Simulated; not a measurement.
# Sr2Bi2I6, PBE with spin-orbit coupling: a self-consistent calculation at fixed positions

Program: an electronic-structure code (development build), plane waves with its own PAW datasets. The cell is a known structure type with other elements put in, at an estimated volume. It was generated, and needn't be a real material.

## Input

Lengths are in Å, energies in eV and positions fractional. Keys for the starting density, mixing and convergence are left out.

```yaml
crystal:
  lattice:
    - [0.0, 5.588982, 5.588982]
    - [5.588982, 0.0, 5.588982]
    - [5.588982, 5.588982, 0.0]
  atoms:
    - { symbol: Sr, position: [0.25, 0.25, 0.25] }
    - { symbol: Sr, position: [0.75, 0.75, 0.75] }
    - { symbol: Bi, position: [0.0, 0.0, 0.0] }
    - { symbol: Bi, position: [0.5, 0.5, 0.5] }
    - { symbol: I, position: [0.7393, 0.2607, 0.2607] }
    - { symbol: I, position: [0.2607, 0.7393, 0.2607] }
    - { symbol: I, position: [0.2607, 0.7393, 0.7393] }
    - { symbol: I, position: [0.7393, 0.2607, 0.7393] }
    - { symbol: I, position: [0.2607, 0.2607, 0.7393] }
    - { symbol: I, position: [0.7393, 0.7393, 0.2607] }
kpoints:
  mp_grid: { grid: [3, 3, 3], shift: [0.0, 0.0, 0.0] }
magnetization:
  noncollinear: true
  spin_orbit: true
scf:
  occupations: { method: fermi_dirac }
hamiltonian:
  pseudopotentials: { kind: paw_fr }
  xc: pbe
basis:
  ecutwfc: 420
```

## Result

- Free energy: -77061.0631 eV per cell, -7706.1063 eV per atom (its zero depends on the PAW datasets)
- Energy extrapolated to zero smearing: -77060.9669 eV per cell
- Valence electrons: 152
- k-points at the start of the run: 4
- Spin: spinor wavefunctions, with every site's spin moment under 0.01 μB

Electrons near each atom are the smooth valence density's integral over a sphere (radii in Å: Sr 1.40, Bi 1.40, I 1.40). The spheres may overlap, only waves up to 11 Å⁻¹ are summed, and the values aren't ionic charges.

| Atom | Electrons |
|---|---|
| Sr 1 | 7.88 |
| Sr 2 | 7.88 |
| Bi 3 | 13.12 |
| Bi 4 | 13.44 |
| I 5 | 15.23 |
| I 6 | 15.23 |
| I 7 | 15.23 |
| I 8 | 15.23 |
| I 9 | 15.23 |
| I 10 | 15.23 |

Long-wave Fourier components of the smooth valence density, as its integral over the cell times exp(-iG·r), in electrons:

| h k l | d, Å | Re | Im |
|---|---|---|---|
| 0 0 1 | 6.454 | -5.96 | 0.00 |
| 0 1 0 | 6.454 | -5.96 | 0.00 |
| 1 0 0 | 6.454 | -5.96 | 0.00 |
| 1 1 1 | 6.454 | -5.96 | 0.00 |
| 0 1 1 | 5.589 | 38.5 | 0.00 |
| 1 0 1 | 5.589 | 38.5 | 0.00 |
| 1 1 0 | 5.589 | 38.5 | 0.00 |
| 1 2 1 | 3.952 | 7.74 | 0.00 |
| 2 1 1 | 3.952 | 7.74 | 0.00 |
| 0 1 -1 | 3.952 | 7.74 | 0.00 |
| 1 0 -1 | 3.952 | 7.74 | 0.00 |
| 1 1 2 | 3.952 | 7.74 | 0.00 |
| 1 -1 0 | 3.952 | 7.74 | 0.00 |
| 0 1 2 | 3.370 | 1.52 | 0.00 |

This state isn't known to be the ground state.
